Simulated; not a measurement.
# PtCoF6, a composed functional: a self-consistent calculation at fixed positions

Program: an electronic-structure code (development build), plane waves with its own PAW datasets. The cell matches entry 1536613 of the Crystallography Open Database, at 0.994 times its volume per atom.

## Input

Lengths are in Å, energies in eV and positions fractional. Keys for the starting density, mixing and convergence are left out.

```yaml
crystal:
  lattice:
    - [4.989842, 0.0, 0.0]
    - [-2.494921, 4.321333, 0.0]
    - [0.0, -2.880886, 4.593978]
  atoms:
    - { symbol: Pt, position: [0.0, 0.0, 0.0] }
    - { symbol: Co, position: [0.5, 0.0, 0.5] }
    - { symbol: F, position: [0.236, 0.876, 0.751] }
    - { symbol: F, position: [0.875, 0.111, 0.751] }
    - { symbol: F, position: [0.64, 0.515, 0.751] }
    - { symbol: F, position: [0.764, 0.124, 0.249] }
    - { symbol: F, position: [0.125, 0.889, 0.249] }
    - { symbol: F, position: [0.36, 0.485, 0.249] }
kpoints:
  mp_grid: { grid: [5, 5, 4], shift: [0.0, 0.0, 0.5] }
magnetization:
  spin_polarized: false
scf:
  occupations: { method: fermi_dirac, width: 0.0638 }
  lower_state_search: "off"
hamiltonian:
  pseudopotentials: { kind: paw }
  xc: { exchange: { b88: 0.49, slater: 0.51 }, correlation: pbe }
basis:
  ecutwfc: 420
```

## Result

- Free energy: -22211.8959 eV per cell, -2776.4870 eV per atom (its zero depends on the PAW datasets)
- Energy extrapolated to zero smearing: -22211.8406 eV per cell
- Valence electrons: 77
- k-points at the start of the run: 50
- Spin: not polarised

Electrons near each atom are the smooth valence density's integral over a sphere (radii in Å: Pt 1.40, Co 1.39, F 0.96). The spheres may overlap, only waves up to 11 Å⁻¹ are summed, and the values aren't ionic charges.

| Atom | Electrons |
|---|---|
| Pt 1 | 18.15 |
| Co 2 | 16.83 |
| F 3 | 6.74 |
| F 4 | 6.74 |
| F 5 | 6.74 |
| F 6 | 6.74 |
| F 7 | 6.74 |
| F 8 | 6.74 |

Long-wave Fourier components of the smooth valence density, as its integral over the cell times exp(-iG·r), in electrons:

| h k l | d, Å | Re | Im |
|---|---|---|---|
| 0 0 1 | 4.594 | -0.35 | 0.00 |
| 0 1 -1 | 4.123 | 1.07 | 0.00 |
| 1 0 0 | 4.123 | 1.07 | 0.00 |
| 1 -1 0 | 4.123 | 1.07 | 0.00 |
| 0 1 0 | 3.661 | 31.4 | 0.00 |
| 1 0 -1 | 3.661 | 31.4 | 0.00 |
| 1 -1 1 | 3.661 | 31.4 | 0.00 |
| 0 1 -2 | 2.694 | 16.4 | 0.00 |
| 1 0 1 | 2.694 | 16.4 | 0.00 |
| 1 -1 -1 | 2.694 | 16.4 | 0.00 |
| 1 1 -1 | 2.495 | 6.83 | 0.00 |
| 1 -2 1 | 2.495 | 6.83 | 0.00 |
| 2 -1 0 | 2.495 | 6.83 | 0.00 |
| 1 0 -2 | 2.324 | -4.06 | 0.00 |

This state isn't known to be the ground state.
